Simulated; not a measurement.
# Ga8C6, a composed functional: a self-consistent calculation at fixed positions

Program: an electronic-structure code (development build), plane waves with its own PAW datasets. The cell is a known structure type with other elements put in, at an estimated volume. It was generated, and needn't be a real material.

## Input

Lengths are in Å, energies in eV and positions fractional. Keys for the starting density, mixing and convergence are left out.

```yaml
crystal:
  lattice:
    - [-3.568561, 3.568561, 3.568561]
    - [3.568561, -3.568561, 3.568561]
    - [3.568561, 3.568561, -3.568561]
  atoms:
    - { symbol: Ga, position: [0.166, 0.166, 0.166] }
    - { symbol: Ga, position: [0.834, 0.5, 0.0] }
    - { symbol: Ga, position: [0.5, 0.0, 0.334] }
    - { symbol: Ga, position: [0.0, 0.834, 0.5] }
    - { symbol: Ga, position: [0.334, 0.5, 0.0] }
    - { symbol: Ga, position: [0.666, 0.666, 0.666] }
    - { symbol: Ga, position: [0.0, 0.334, 0.5] }
    - { symbol: Ga, position: [0.5, 0.0, 0.834] }
    - { symbol: C, position: [0.25, 0.625, 0.375] }
    - { symbol: C, position: [0.375, 0.25, 0.625] }
    - { symbol: C, position: [0.75, 0.875, 0.125] }
    - { symbol: C, position: [0.125, 0.75, 0.875] }
    - { symbol: C, position: [0.625, 0.375, 0.25] }
    - { symbol: C, position: [0.875, 0.125, 0.75] }
kpoints:
  mp_grid: { grid: [4, 4, 4], shift: [0.0, 0.0, 0.0] }
magnetization:
  spin_polarized: false
scf:
  occupations: { method: fermi_dirac, width: 0.02 }
  lower_state_search: "off"
hamiltonian:
  pseudopotentials: { kind: paw }
  xc: { exchange: r2scan, correlation: pbesol }
basis:
  ecutwfc: 500
```

## Result

- Free energy: -31858.4039 eV per cell, -2275.6003 eV per atom (its zero depends on the PAW datasets)
- Energy extrapolated to zero smearing: -31858.4021 eV per cell
- Valence electrons: 128
- k-points at the start of the run: 8
- Spin: not polarised

Electrons near each atom are the smooth valence density's integral over a sphere (radii in Å: Ga 1.40, C 1.06). The spheres may overlap, only waves up to 11 Å⁻¹ are summed, and the values aren't ionic charges.

| Atom | Electrons |
|---|---|
| Ga 1 | 11.90 |
| Ga 2 | 11.90 |
| Ga 3 | 11.90 |
| Ga 4 | 11.90 |
| Ga 5 | 11.90 |
| Ga 6 | 11.90 |
| Ga 7 | 11.90 |
| Ga 8 | 11.90 |
| C 9 | 3.45 |
| C 10 | 3.45 |
| C 11 | 3.45 |
| C 12 | 3.45 |
| C 13 | 3.45 |
| C 14 | 3.45 |

Long-wave Fourier components of the smooth valence density, as its integral over the cell times exp(-iG·r), in electrons:

| h k l | d, Å | Re | Im |
|---|---|---|---|
| 1 1 0 | 2.914 | -22.0 | -9.00 |
| 0 1 1 | 2.914 | -22.0 | -9.00 |
| 0 1 -2 | 2.914 | -22.0 | -9.00 |
| 0 2 -1 | 2.914 | 22.0 | -9.00 |
| 1 0 1 | 2.914 | -22.0 | -9.00 |
| 1 1 -2 | 2.914 | 22.0 | 9.00 |
| 1 -2 1 | 2.914 | 22.0 | 9.00 |
| 2 0 -1 | 2.914 | -22.0 | 9.00 |
| 1 0 -2 | 2.914 | 22.0 | 9.00 |
| 1 -2 0 | 2.914 | -22.0 | -9.00 |
| 2 -1 0 | 2.914 | 22.0 | -9.00 |
| 2 -1 -1 | 2.914 | 22.0 | -9.00 |
| 0 0 2 | 2.523 | 12.8 | 0.00 |
| 0 2 0 | 2.523 | 12.8 | 0.00 |

This state isn't known to be the ground state.
